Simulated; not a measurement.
# Cu4Au4, r2SCAN: a self-consistent calculation at fixed positions

Program: an electronic-structure code (development build), plane waves with its own PAW datasets. The cell is a slab in vacuum. It was generated, and needn't be a real material.

## Input

Lengths are in Å, energies in eV and positions fractional. Keys for the starting density, mixing and convergence are left out.

```yaml
crystal:
  lattice:
    - [4.133159, 0.0, 0.0]
    - [-0.009791, -3.787131, 0.0]
    - [0.0, 0.0, 19.905321]
  atoms:
    - { symbol: Cu, position: [0.972247, 0.489395, 0.138547] }
    - { symbol: Cu, position: [0.124636, 0.431515, 0.32341] }
    - { symbol: Cu, position: [0.539495, 0.475993, 0.03966] }
    - { symbol: Cu, position: [0.502978, 0.442796, 0.24568] }
    - { symbol: Au, position: [0.515249, 0.018946, 0.151399] }
    - { symbol: Au, position: [0.589051, 0.944587, 0.339167] }
    - { symbol: Au, position: [0.982996, 0.015175, 0.062485] }
    - { symbol: Au, position: [0.0671, 0.98454, 0.23932] }
kpoints:
  mp_grid: { grid: [4, 5, 1], shift: [0.0, 0.0, 0.0] }
magnetization:
  spin_polarized: false
scf:
  occupations: { method: fermi_dirac }
  lower_state_search: "off"
hamiltonian:
  pseudopotentials: { kind: paw }
  xc: r2scan
basis:
  ecutwfc: 500
```

## Result

- Free energy: -79175.2447 eV per cell, -9896.9056 eV per atom (its zero depends on the PAW datasets)
- Energy extrapolated to zero smearing: -79175.2018 eV per cell
- Valence electrons: 152
- k-points at the start of the run: 11
- Spin: not polarised

Electrons near each atom are the smooth valence density's integral over a sphere (radii in Å: Cu 1.40, Au 1.40). The spheres may overlap, only waves up to 11 Å⁻¹ are summed, and the values aren't ionic charges.

| Atom | Electrons |
|---|---|
| Cu 1 | 18.73 |
| Cu 2 | 18.63 |
| Cu 3 | 18.22 |
| Cu 4 | 18.78 |
| Au 5 | 18.05 |
| Au 6 | 17.80 |
| Au 7 | 18.00 |
| Au 8 | 18.07 |

Long-wave Fourier components of the smooth valence density, as its integral over the cell times exp(-iG·r), in electrons:

| h k l | d, Å | Re | Im |
|---|---|---|---|
| 0 0 1 | 19.905 | 42.1 | -112 |
| 0 0 2 | 9.953 | -35.4 | -29.4 |
| 0 0 3 | 6.635 | 17.5 | -5.82 |
| 0 0 4 | 4.976 | -1.48 | -37.5 |
| 1 0 0 | 4.133 | -3.57 | 0.35 |
| 1 0 1 | 4.047 | -2.69 | 9.63 |
| 1 0 -1 | 4.047 | 6.35 | 7.52 |
| 0 0 5 | 3.981 | -15.4 | -4.38 |
| 1 0 2 | 3.817 | 8.31 | 5.32 |
| 1 0 -2 | 3.817 | -8.70 | 19.8 |
| 0 1 0 | 3.787 | -6.47 | -12.6 |
| 0 1 1 | 3.720 | -14.2 | -2.07 |
| 0 1 -1 | 3.720 | 4.71 | -7.52 |
| 0 1 2 | 3.539 | -4.87 | 3.75 |

This state isn't known to be the ground state.
